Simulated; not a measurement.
# C4Mo7, r2SCAN: a self-consistent calculation at fixed positions

Program: an electronic-structure code (development build), plane waves with its own PAW datasets. The cell is a crystal's, with a point defect. It was generated, and needn't be a real material.

## Input

Lengths are in Å, energies in eV and positions fractional. Keys for the starting density, mixing and convergence are left out.

```yaml
crystal:
  lattice:
    - [4.765406, 0.003, -0.01367]
    - [0.003817, 6.049055, 0.011949]
    - [-0.015041, 0.010333, 5.252683]
  atoms:
    - { symbol: C, position: [0.001624, 0.361696, 0.245288] }
    - { symbol: C, position: [0.505152, 0.140798, 0.717487] }
    - { symbol: C, position: [0.974778, 0.635329, 0.751665] }
    - { symbol: C, position: [0.53006, 0.868927, 0.270187] }
    - { symbol: Mo, position: [0.221403, 0.106308, 0.095135] }
    - { symbol: Mo, position: [0.249514, 0.349815, 0.599778] }
    - { symbol: Mo, position: [0.803417, 0.132992, 0.416447] }
    - { symbol: Mo, position: [0.771547, 0.889025, 0.912465] }
    - { symbol: Mo, position: [0.751672, 0.629982, 0.396453] }
    - { symbol: Mo, position: [0.223729, 0.649535, 0.117492] }
    - { symbol: Mo, position: [0.229624, 0.867488, 0.614048] }
kpoints:
  mp_grid: { grid: [4, 3, 4], shift: [0.0, 0.5, 0.0] }
magnetization:
  spin_polarized: false
scf:
  occupations: { method: fermi_dirac }
  lower_state_search: "off"
hamiltonian:
  pseudopotentials: { kind: paw }
  xc: r2scan
basis:
  ecutwfc: 500
```

## Result

- Free energy: -35775.8356 eV per cell, -3252.3487 eV per atom (its zero depends on the PAW datasets)
- Energy extrapolated to zero smearing: -35775.7326 eV per cell
- Valence electrons: 114
- k-points at the start of the run: 26
- Spin: not polarised

Electrons near each atom are the smooth valence density's integral over a sphere (radii in Å: C 1.06, Mo 1.40). The spheres may overlap, only waves up to 11 Å⁻¹ are summed, and the values aren't ionic charges.

| Atom | Electrons |
|---|---|
| C 1 | 4.20 |
| C 2 | 4.09 |
| C 3 | 4.05 |
| C 4 | 4.18 |
| Mo 5 | 12.89 |
| Mo 6 | 13.01 |
| Mo 7 | 13.13 |
| Mo 8 | 12.94 |
| Mo 9 | 13.04 |
| Mo 10 | 12.87 |
| Mo 11 | 13.01 |

Long-wave Fourier components of the smooth valence density, as its integral over the cell times exp(-iG·r), in electrons:

| h k l | d, Å | Re | Im |
|---|---|---|---|
| 0 1 0 | 6.049 | 12.3 | 8.67 |
| 0 0 1 | 5.253 | -10.0 | -6.52 |
| 1 0 0 | 4.765 | 10.4 | -9.88 |
| 0 1 1 | 3.974 | 6.20 | 12.9 |
| 0 1 -1 | 3.958 | 7.87 | 2.87 |
| 1 1 0 | 3.746 | -8.86 | 3.90 |
| 1 -1 0 | 3.741 | 2.73 | 4.30 |
| 1 0 -1 | 3.539 | -4.12 | -4.55 |
| 1 0 1 | 3.519 | 6.04 | -8.84 |
| 1 -1 -1 | 3.057 | -3.50 | -1.22 |
| 1 1 -1 | 3.053 | 8.20 | 8.20 |
| 1 1 1 | 3.047 | -14.9 | 1.80 |
| 1 -1 1 | 3.037 | 8.14 | 5.20 |
| 0 2 0 | 3.025 | -5.07 | -7.49 |

This state isn't known to be the ground state.
